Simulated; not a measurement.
# Ni2Ga4Nd2, a composed functional: a self-consistent calculation at fixed positions

Program: an electronic-structure code (development build), plane waves with its own PAW datasets. The cell matches entry 1523732 of the Crystallography Open Database, at 1.012 times its volume per atom.

## Input

Lengths are in Å, energies in eV and positions fractional. Keys for the starting density, mixing and convergence are left out.

```yaml
crystal:
  lattice:
    - [4.20862, 0.0, 0.0]
    - [2.10431, -8.816817, 0.0]
    - [0.0, 0.0, -4.149386]
  atoms:
    - { symbol: Ni, position: [0.416, 0.168, 0.5] }
    - { symbol: Ni, position: [0.584, 0.832, 0.5] }
    - { symbol: Ga, position: [0.0, 0.0, 0.5] }
    - { symbol: Nd, position: [0.136, 0.728, 0.0] }
    - { symbol: Nd, position: [0.864, 0.272, 0.0] }
    - { symbol: Ga, position: [0.288, 0.424, 0.5] }
    - { symbol: Ga, position: [0.712, 0.576, 0.5] }
    - { symbol: Ga, position: [0.5, 0.0, 0.0] }
kpoints:
  mp_grid: { grid: [5, 2, 4], shift: [0.0, 0.0, 0.0] }
magnetization:
  spin_polarized: false
scf:
  occupations: { method: fermi_dirac }
  lower_state_search: standard
hamiltonian:
  pseudopotentials: { kind: paw }
  xc: { exchange: r2scan, correlation: pbe }
basis:
  ecutwfc: 500
```

## Result

- Free energy: -41535.2946 eV per cell, -5191.9118 eV per atom (its zero depends on the PAW datasets)
- Energy extrapolated to zero smearing: -41534.8997 eV per cell
- Valence electrons: 116
- k-points at the start of the run: 18
- Spin: not polarised

Electrons near each atom are the smooth valence density's integral over a sphere (radii in Å: Ni 1.38, Ga 1.40, Nd 1.40). The spheres may overlap, only waves up to 11 Å⁻¹ are summed, and the values aren't ionic charges.

| Atom | Electrons |
|---|---|
| Ni 1 | 17.81 |
| Ni 2 | 17.81 |
| Ga 3 | 12.23 |
| Nd 4 | 11.50 |
| Nd 5 | 11.50 |
| Ga 6 | 12.34 |
| Ga 7 | 12.34 |
| Ga 8 | 12.25 |

Long-wave Fourier components of the smooth valence density, as its integral over the cell times exp(-iG·r), in electrons:

| h k l | d, Å | Re | Im |
|---|---|---|---|
| 0 1 0 | 8.817 | 16.4 | 0.00 |
| 0 2 0 | 4.408 | -0.42 | 0.00 |
| 0 0 1 | 4.149 | -34.0 | 0.00 |
| 1 0 0 | 4.094 | -19.9 | 0.00 |
| 1 1 0 | 4.094 | -19.9 | 0.00 |
| 0 1 1 | 3.754 | 1.06 | 0.00 |
| 0 1 -1 | 3.754 | 1.06 | 0.00 |
| 1 2 0 | 3.422 | 0.62 | 0.00 |
| 1 -1 0 | 3.422 | 0.63 | 0.00 |
| 0 2 1 | 3.022 | -8.99 | 0.00 |
| 0 2 -1 | 3.022 | -8.99 | 0.00 |
| 0 3 0 | 2.939 | -6.59 | 0.00 |
| 1 0 1 | 2.914 | 17.7 | 0.00 |
| 1 0 -1 | 2.914 | 17.7 | 0.00 |

This state isn't known to be the ground state.
